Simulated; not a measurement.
# O8Li4Mn4Cl4, PBE +U: a self-consistent calculation at fixed positions

Program: an electronic-structure code (development build), plane waves with its own PAW datasets. The cell is a known structure type with other elements put in, at an estimated volume. It was generated, and needn't be a real material.

## Input

Lengths are in Å, energies in eV and positions fractional. Keys for the starting density, mixing and convergence are left out.

```yaml
crystal:
  lattice:
    - [4.68605535, 1.79400051, 0.0]
    - [6.59647888, -1.7940015, -7.93917695]
    - [1.91042353, 3.58800201, -7.93917695]
  atoms:
    - { symbol: O, position: [0.0492, 0.3138, 0.6323] }
    - { symbol: O, position: [0.5492, 0.8138, 0.1323] }
    - { symbol: O, position: [0.4508, 0.1862, 0.8677] }
    - { symbol: O, position: [0.9508, 0.6862, 0.3677] }
    - { symbol: Li, position: [0.0586, 0.1572, 0.5493] }
    - { symbol: Li, position: [0.5586, 0.6572, 0.0493] }
    - { symbol: Li, position: [0.4414, 0.3428, 0.9507] }
    - { symbol: Li, position: [0.9414, 0.8428, 0.4507] }
    - { symbol: Mn, position: [0.20585, 0.06855, 0.93135] }
    - { symbol: Mn, position: [0.70585, 0.56855, 0.43135] }
    - { symbol: Mn, position: [0.29415, 0.43145, 0.56865] }
    - { symbol: Mn, position: [0.79415, 0.93145, 0.06865] }
    - { symbol: Cl, position: [0.19085, 0.47995, 0.14455] }
    - { symbol: Cl, position: [0.69085, 0.97995, 0.64455] }
    - { symbol: Cl, position: [0.30915, 0.02005, 0.35545] }
    - { symbol: Cl, position: [0.80915, 0.52005, 0.85545] }
    - { symbol: O, position: [0.1196, 0.931, 0.9057] }
    - { symbol: O, position: [0.6196, 0.431, 0.4057] }
    - { symbol: O, position: [0.3804, 0.569, 0.5943] }
    - { symbol: O, position: [0.8804, 0.069, 0.0943] }
kpoints:
  mp_grid: { grid: [4, 3, 3], shift: [0.0, 0.0, 0.5] }
magnetization:
  spin_polarized: true
scf:
  occupations: { method: fermi_dirac, width: 0.0207 }
hamiltonian:
  pseudopotentials: { kind: paw }
  xc: pbe
  hubbard: { projectors: atomic, sites: [{ species: Mn, l: d, u_eff: 4.43 }] }
basis:
  ecutwfc: 420
```

## Result

- Free energy: -25268.3619 eV per cell, -1263.4181 eV per atom (its zero depends on the PAW datasets)
- Energy extrapolated to zero smearing: -25268.3589 eV per cell
- Valence electrons: 148
- k-points at the start of the run: 19 (the crystal's symmetry wasn't imposed)
- Spin: collinear
- Total spin moment of the cell: about 0.0 μB

Electrons near each atom are the smooth valence density's integral over a sphere (radii in Å: O 0.95, Li 1.40, Mn 1.40, Cl 1.28). The spheres may overlap, only waves up to 11 Å⁻¹ are summed, and the values aren't ionic charges. The spin moments are the program's own, from other spheres that don't overlap.

| Atom | Electrons | Spin moment, μB |
|---|---|---|
| O 1 | 5.80 | 0.04 |
| O 2 | 5.80 | 0.04 |
| O 3 | 5.80 | -0.04 |
| O 4 | 5.80 | -0.04 |
| Li 5 | 2.76 | 0.00 |
| Li 6 | 2.76 | 0.00 |
| Li 7 | 2.76 | 0.00 |
| Li 8 | 2.76 | 0.00 |
| Mn 9 | 16.04 | -2.65 |
| Mn 10 | 16.04 | -2.65 |
| Mn 11 | 16.04 | 2.65 |
| Mn 12 | 16.04 | 2.65 |
| Cl 13 | 6.15 | -0.01 |
| Cl 14 | 6.15 | -0.01 |
| Cl 15 | 6.15 | 0.01 |
| Cl 16 | 6.15 | 0.01 |
| O 17 | 5.70 | 0.01 |
| O 18 | 5.70 | 0.01 |
| O 19 | 5.70 | -0.01 |
| O 20 | 5.70 | -0.01 |

Long-wave Fourier components of the smooth valence density, as its integral over the cell times exp(-iG·r), in electrons:

| h k l | d, Å | Re | Im |
|---|---|---|---|
| 0 1 1 | 7.939 | 68.2 | 0.00 |
| 1 1 0 | 4.556 | -9.24 | 0.00 |
| 1 2 1 | 4.423 | 2.98 | 0.00 |
| 0 2 2 | 3.970 | 46.0 | 0.00 |
| 1 0 -1 | 3.604 | -10.4 | 0.00 |
| 1 3 2 | 3.415 | -1.01 | 0.00 |
| 0 1 -1 | 3.338 | 24.7 | 0.00 |
| 1 0 1 | 3.338 | 24.7 | 0.00 |
| 0 2 0 | 3.176 | 38.2 | 0.00 |
| 1 1 2 | 3.176 | 38.2 | 0.00 |
| 0 0 2 | 2.987 | 34.1 | 0.00 |
| 1 -1 0 | 2.987 | 34.1 | 0.00 |
| 1 -1 -2 | 2.697 | -42.5 | 0.00 |
| 0 3 1 | 2.670 | 1.81 | 0.00 |

This state isn't known to be the ground state.
